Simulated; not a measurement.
# Cl6Cs2Cr2, PBEsol: a self-consistent calculation at fixed positions

Program: an electronic-structure code (development build), plane waves with its own PAW datasets. The cell is a known structure type with other elements put in, at an estimated volume. It was generated, and needn't be a real material.

## Input

Lengths are in Å, energies in eV and positions fractional. Keys for the starting density, mixing and convergence are left out.

```yaml
crystal:
  lattice:
    - [3.610966, 6.254372, 0.0]
    - [-3.610966, 6.254372, 0.0]
    - [0.0, 0.0, 6.01811]
  atoms:
    - { symbol: Cl, position: [0.159, 0.159, 0.25] }
    - { symbol: Cl, position: [0.841, 0.318, 0.75] }
    - { symbol: Cl, position: [0.682, 0.159, 0.25] }
    - { symbol: Cl, position: [0.841, 0.841, 0.75] }
    - { symbol: Cl, position: [0.159, 0.682, 0.25] }
    - { symbol: Cl, position: [0.318, 0.841, 0.75] }
    - { symbol: Cs, position: [0.3333, 0.3334, 0.75] }
    - { symbol: Cs, position: [0.6666, 0.6667, 0.25] }
    - { symbol: Cr, position: [0.0, 0.0, 0.0] }
    - { symbol: Cr, position: [0.0, 0.0, 0.5] }
kpoints:
  mp_grid: { grid: [3, 3, 3], shift: [0.0, 0.0, 0.5] }
magnetization:
  spin_polarized: false
scf:
  occupations: { method: fermi_dirac }
  lower_state_search: "off"
hamiltonian:
  pseudopotentials: { kind: paw }
  xc: pbesol
basis:
  ecutwfc: 420
```

## Result

- Free energy: -24245.7645 eV per cell, -2424.5764 eV per atom (its zero depends on the PAW datasets)
- Energy extrapolated to zero smearing: -24245.4933 eV per cell
- Valence electrons: 88
- k-points at the start of the run: 8
- Spin: not polarised

Electrons near each atom are the smooth valence density's integral over a sphere (radii in Å: Cl 1.28, Cs 1.40, Cr 1.40). The spheres may overlap, only waves up to 11 Å⁻¹ are summed, and the values aren't ionic charges.

| Atom | Electrons |
|---|---|
| Cl 1 | 6.20 |
| Cl 2 | 6.20 |
| Cl 3 | 6.20 |
| Cl 4 | 6.20 |
| Cl 5 | 6.20 |
| Cl 6 | 6.20 |
| Cs 7 | 6.68 |
| Cs 8 | 6.68 |
| Cr 9 | 13.13 |
| Cr 10 | 13.13 |

Long-wave Fourier components of the smooth valence density, as its integral over the cell times exp(-iG·r), in electrons:

| h k l | d, Å | Re | Im |
|---|---|---|---|
| 0 1 0 | 6.254 | 26.3 | 0.00 |
| 1 0 0 | 6.254 | 26.3 | 0.00 |
| 1 1 0 | 6.254 | 26.3 | 0.00 |
| 0 1 1 | 4.337 | 1.03 | 0.00 |
| 0 1 -1 | 4.337 | -1.03 | 0.00 |
| 1 0 1 | 4.337 | 1.03 | 0.00 |
| 1 0 -1 | 4.337 | -1.03 | 0.00 |
| 1 1 1 | 4.337 | -1.03 | 0.00 |
| 1 1 -1 | 4.337 | 1.03 | 0.00 |
| 1 -1 0 | 3.611 | 20.3 | 0.01 |
| 1 2 0 | 3.611 | 20.3 | 0.00 |
| 2 1 0 | 3.611 | 20.3 | 0.00 |
| 0 2 0 | 3.127 | 4.96 | 0.00 |
| 2 0 0 | 3.127 | 4.96 | 0.00 |

This state isn't known to be the ground state.
